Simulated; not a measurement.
# Al2S4Hg, a composed functional: a self-consistent calculation at fixed positions

Program: an electronic-structure code (development build), plane waves with its own PAW datasets. The cell is a known structure type with other elements put in, at an estimated volume. It was generated, and needn't be a real material.

## Input

Lengths are in Å, energies in eV and positions fractional. Keys for the starting density, mixing and convergence are left out.

```yaml
crystal:
  lattice:
    - [0.0, 5.428959, 0.0]
    - [5.428959, 0.0, 0.0]
    - [2.71448, 2.71448, -5.475075]
  atoms:
    - { symbol: Al, position: [0.75, 0.25, 0.5] }
    - { symbol: S, position: [0.375, 0.375, 0.75] }
    - { symbol: S, position: [0.625, 0.125, 0.25] }
    - { symbol: S, position: [0.875, 0.875, 0.75] }
    - { symbol: S, position: [0.125, 0.625, 0.25] }
    - { symbol: Hg, position: [0.0, 0.0, 0.0] }
    - { symbol: Al, position: [0.5, 0.5, 0.0] }
kpoints:
  mp_grid: { grid: [4, 4, 4], shift: [0.0, 0.0, 0.5] }
magnetization:
  spin_polarized: false
scf:
  occupations: { method: fermi_dirac }
  lower_state_search: "off"
hamiltonian:
  pseudopotentials: { kind: paw }
  xc: { exchange: { pbe: 0.4, rpw86: 0.6 }, correlation: pbesol }
basis:
  ecutwfc: 420
```

## Result

- Free energy: -18628.4599 eV per cell, -2661.2086 eV per atom (its zero depends on the PAW datasets)
- Energy extrapolated to zero smearing: -18628.4599 eV per cell
- Valence electrons: 50
- k-points at the start of the run: 12
- Spin: not polarised

Electrons near each atom are the smooth valence density's integral over a sphere (radii in Å: Al 1.40, S 1.32, Hg 1.40). The spheres may overlap, only waves up to 11 Å⁻¹ are summed, and the values aren't ionic charges.

| Atom | Electrons |
|---|---|
| Al 1 | 2.17 |
| S 2 | 5.47 |
| S 3 | 5.47 |
| S 4 | 5.47 |
| S 5 | 5.47 |
| Hg 6 | 18.94 |
| Al 7 | 2.16 |

Long-wave Fourier components of the smooth valence density, as its integral over the cell times exp(-iG·r), in electrons:

| h k l | d, Å | Re | Im |
|---|---|---|---|
| 0 0 1 | 5.475 | 17.0 | 0.00 |
| 0 1 0 | 4.864 | 14.9 | -1.39 |
| 0 1 1 | 4.864 | 14.9 | 1.39 |
| 1 0 0 | 4.864 | 14.9 | 1.39 |
| 1 0 1 | 4.864 | 14.9 | -1.39 |
| 1 1 1 | 3.839 | 14.5 | 0.00 |
| 1 -1 0 | 3.839 | 14.5 | 0.00 |
| 1 1 2 | 3.143 | 14.0 | -11.6 |
| 1 1 0 | 3.143 | 14.0 | 11.6 |
| 1 -1 1 | 3.143 | 14.0 | 11.6 |
| 1 -1 -1 | 3.143 | 14.0 | -11.6 |
| 0 1 2 | 3.029 | 12.1 | -0.28 |
| 0 1 -1 | 3.029 | 12.1 | 0.28 |
| 1 0 2 | 3.029 | 12.1 | 0.28 |

This state isn't known to be the ground state.
